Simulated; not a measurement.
# Fe8Tm4, a composed functional: a self-consistent calculation at fixed positions

Program: an electronic-structure code (development build), plane waves with its own PAW datasets. The cell is a known structure type with other elements put in, then strained and with its atoms displaced. It was generated, and needn't be a real material.

## Input

Lengths are in Å, energies in eV and positions fractional. Keys for the starting density, mixing and convergence are left out.

```yaml
crystal:
  lattice:
    - [5.193556, 0.019157, -0.018291]
    - [-2.580187, 4.565554, -0.010841]
    - [-0.029892, -0.037716, 8.476058]
  atoms:
    - { symbol: Fe, position: [0.005184, 0.995847, 0.003168] }
    - { symbol: Fe, position: [0.001703, 0.996711, 0.499928] }
    - { symbol: Tm, position: [0.333165, 0.665994, 0.064524] }
    - { symbol: Tm, position: [0.656186, 0.326715, 0.56424] }
    - { symbol: Tm, position: [0.341395, 0.670089, 0.436587] }
    - { symbol: Tm, position: [0.67138, 0.336251, 0.938976] }
    - { symbol: Fe, position: [0.841633, 0.669906, 0.248087] }
    - { symbol: Fe, position: [0.166302, 0.829265, 0.746285] }
    - { symbol: Fe, position: [0.332034, 0.163234, 0.248358] }
    - { symbol: Fe, position: [0.173977, 0.339868, 0.754548] }
    - { symbol: Fe, position: [0.832316, 0.165783, 0.246829] }
    - { symbol: Fe, position: [0.666202, 0.830522, 0.752226] }
kpoints:
  mp_grid: { grid: [4, 4, 2], shift: [0.0, 0.0, 0.5] }
magnetization:
  spin_polarized: false
scf:
  occupations: { method: fermi_dirac }
  lower_state_search: standard
hamiltonian:
  pseudopotentials: { kind: paw }
  xc: { exchange: r2scan, correlation: pbe }
basis:
  ecutwfc: 500
```

## Result

- Free energy: -87551.7338 eV per cell, -7295.9778 eV per atom (its zero depends on the PAW datasets)
- Energy extrapolated to zero smearing: -87550.8279 eV per cell
- Valence electrons: 220
- k-points at the start of the run: 16
- Spin: not polarised

Electrons near each atom are the smooth valence density's integral over a sphere (radii in Å: Fe 1.40, Tm 1.40). The spheres may overlap, only waves up to 11 Å⁻¹ are summed, and the values aren't ionic charges.

| Atom | Electrons |
|---|---|
| Fe 1 | 15.68 |
| Fe 2 | 15.64 |
| Tm 3 | 20.96 |
| Tm 4 | 20.94 |
| Tm 5 | 20.95 |
| Tm 6 | 20.95 |
| Fe 7 | 15.67 |
| Fe 8 | 15.67 |
| Fe 9 | 15.67 |
| Fe 10 | 15.64 |
| Fe 11 | 15.67 |
| Fe 12 | 15.64 |

Long-wave Fourier components of the smooth valence density, as its integral over the cell times exp(-iG·r), in electrons:

| h k l | d, Å | Re | Im |
|---|---|---|---|
| 0 0 1 | 8.476 | 1.05 | -0.66 |
| 0 1 0 | 4.575 | 3.31 | 1.51 |
| 1 0 0 | 4.531 | 1.76 | -1.18 |
| 1 -1 0 | 4.503 | 3.21 | -1.33 |
| 0 0 2 | 4.238 | -1.68 | -1.86 |
| 0 1 -1 | 4.041 | -2.93 | 1.14 |
| 1 0 -1 | 4.013 | 3.46 | 1.79 |
| 0 1 1 | 4.011 | 0.04 | -2.03 |
| 1 -1 -1 | 3.979 | -1.89 | 0.02 |
| 1 0 1 | 3.978 | 0.81 | -0.61 |
| 1 -1 1 | 3.973 | 0.87 | 0.52 |
| 0 1 -2 | 3.123 | -9.65 | 0.60 |
| 1 0 -2 | 3.111 | -11.2 | 0.59 |
| 0 1 2 | 3.095 | -10.3 | -1.76 |

This state isn't known to be the ground state.
